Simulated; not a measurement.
# Bi2Ba4Sb4, PBE: a self-consistent calculation at fixed positions

Program: an electronic-structure code (development build), plane waves with its own PAW datasets. The cell is strained, with displaced atoms. It was generated, and needn't be a real material.

## Input

Lengths are in Å, energies in eV and positions fractional. Keys for the starting density, mixing and convergence are left out.

```yaml
crystal:
  lattice:
    - [-2.390063, 3.68432, 4.93218]
    - [7.159785, 3.847169, 4.800674]
    - [2.520403, 3.933144, -5.062173]
  atoms:
    - { symbol: Bi, position: [0.001625, 0.000874, 0.993006] }
    - { symbol: Bi, position: [0.4937, 0.495809, 0.996266] }
    - { symbol: Ba, position: [0.609986, 0.10624, 0.284729] }
    - { symbol: Ba, position: [0.107002, 0.612886, 0.282064] }
    - { symbol: Ba, position: [0.896748, 0.389569, 0.722412] }
    - { symbol: Ba, position: [0.378736, 0.893164, 0.723445] }
    - { symbol: Sb, position: [0.449812, 0.248473, 0.701739] }
    - { symbol: Sb, position: [0.947154, 0.753483, 0.702745] }
    - { symbol: Sb, position: [0.051443, 0.249421, 0.299715] }
    - { symbol: Sb, position: [0.550899, 0.750028, 0.294535] }
kpoints:
  mp_grid: { grid: [3, 2, 3], shift: [0.0, 0.5, 0.0] }
magnetization:
  spin_polarized: false
scf:
  occupations: { method: fermi_dirac }
  lower_state_search: "off"
hamiltonian:
  pseudopotentials: { kind: paw }
  xc: pbe
basis:
  ecutwfc: 420
```

## Result

- Free energy: -74537.7945 eV per cell, -7453.7795 eV per atom (its zero depends on the PAW datasets)
- Energy extrapolated to zero smearing: -74537.7356 eV per cell
- Valence electrons: 130
- k-points at the start of the run: 9
- Spin: not polarised

Electrons near each atom are the smooth valence density's integral over a sphere (radii in Å: Bi 1.40, Ba 1.40, Sb 1.40). The spheres may overlap, only waves up to 11 Å⁻¹ are summed, and the values aren't ionic charges.

| Atom | Electrons |
|---|---|
| Bi 1 | 12.81 |
| Bi 2 | 12.80 |
| Ba 3 | 7.38 |
| Ba 4 | 7.38 |
| Ba 5 | 7.38 |
| Ba 6 | 7.38 |
| Sb 7 | 13.13 |
| Sb 8 | 13.13 |
| Sb 9 | 13.12 |
| Sb 10 | 13.12 |

Long-wave Fourier components of the smooth valence density, as its integral over the cell times exp(-iG·r), in electrons:

| h k l | d, Å | Re | Im |
|---|---|---|---|
| 0 1 0 | 8.512 | 0.85 | -0.31 |
| 0 0 1 | 6.138 | 4.38 | 0.92 |
| 1 1 0 | 5.944 | 3.25 | 0.59 |
| 0 1 1 | 5.858 | 0.22 | 0.70 |
| 1 0 0 | 5.602 | 0.52 | -0.95 |
| 1 0 -1 | 5.505 | -0.82 | -1.25 |
| 1 1 -1 | 4.961 | 47.7 | -1.04 |
| 0 1 -1 | 4.405 | -0.60 | -0.33 |
| 1 2 0 | 4.371 | -0.12 | -0.40 |
| 1 -1 -1 | 4.345 | -20.0 | -0.57 |
| 0 2 0 | 4.256 | -19.5 | 0.62 |
| 0 2 1 | 4.105 | 12.2 | 1.67 |
| 1 -1 0 | 3.983 | 13.9 | -0.16 |
| 1 1 1 | 3.805 | 4.53 | 0.92 |

This state isn't known to be the ground state.
